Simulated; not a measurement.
# Ba2As2Li2, PBE with spin-orbit coupling: a self-consistent calculation at fixed positions

Program: an electronic-structure code (development build), plane waves with its own PAW datasets. The cell is a known structure type with other elements put in, at an estimated volume. It was generated, and needn't be a real material.

## Input

Lengths are in Å, energies in eV and positions fractional. Keys for the starting density, mixing and convergence are left out.

```yaml
crystal:
  lattice:
    - [4.72554, 0.0, 0.0]
    - [-2.36277, 4.092442, 0.0]
    - [0.0, 0.0, 8.696259]
  atoms:
    - { symbol: Ba, position: [0.0, 0.0, 0.0] }
    - { symbol: Ba, position: [0.0, 0.0, 0.5] }
    - { symbol: As, position: [0.6667, 0.3333, 0.25] }
    - { symbol: As, position: [0.3334, 0.6667, 0.75] }
    - { symbol: Li, position: [0.3333, 0.6667, 0.25] }
    - { symbol: Li, position: [0.6666, 0.3333, 0.75] }
kpoints:
  mp_grid: { grid: [5, 5, 2], shift: [0.0, 0.0, 0.0] }
magnetization:
  noncollinear: true
  spin_orbit: true
scf:
  occupations: { method: fermi_dirac }
hamiltonian:
  pseudopotentials: { kind: paw_fr }
  xc: pbe
basis:
  ecutwfc: 420
```

## Result

- Free energy: -22036.4891 eV per cell, -3672.7482 eV per atom (its zero depends on the PAW datasets)
- Energy extrapolated to zero smearing: -22036.4881 eV per cell
- Valence electrons: 56
- k-points at the start of the run: 18
- Spin: spinor wavefunctions, with every site's spin moment under 0.01 μB

Electrons near each atom are the smooth valence density's integral over a sphere (radii in Å: Ba 1.40, As 1.40, Li 1.40). The spheres may overlap, only waves up to 11 Å⁻¹ are summed, and the values aren't ionic charges.

| Atom | Electrons |
|---|---|
| Ba 1 | 7.35 |
| Ba 2 | 7.35 |
| As 3 | 14.02 |
| As 4 | 14.02 |
| Li 5 | 2.65 |
| Li 6 | 2.65 |

Long-wave Fourier components of the smooth valence density, as the integral over the cell of the density times exp(-iG·r), in electrons:

| h k l | d, Å | Re | Im |
|---|---|---|---|
| 0 0 2 | 4.348 | -17.9 | 0.00 |
| 0 1 0 | 4.092 | -3.56 | 0.00 |
| 1 0 0 | 4.092 | -3.56 | 0.00 |
| 1 -1 0 | 4.092 | -3.56 | 0.00 |
| 0 1 1 | 3.703 | -16.4 | 0.00 |
| 0 1 -1 | 3.703 | 16.4 | 0.00 |
| 1 0 1 | 3.703 | 16.4 | -0.01 |
| 1 0 -1 | 3.703 | -16.4 | 0.01 |
| 1 -1 1 | 3.703 | -16.4 | 0.01 |
| 1 -1 -1 | 3.703 | 16.4 | -0.01 |
| 0 1 2 | 2.980 | 18.7 | 0.00 |
| 0 1 -2 | 2.980 | 18.7 | 0.00 |
| 1 0 2 | 2.980 | 18.7 | 0.00 |
| 1 0 -2 | 2.980 | 18.7 | 0.00 |

This state isn't known to be the ground state.
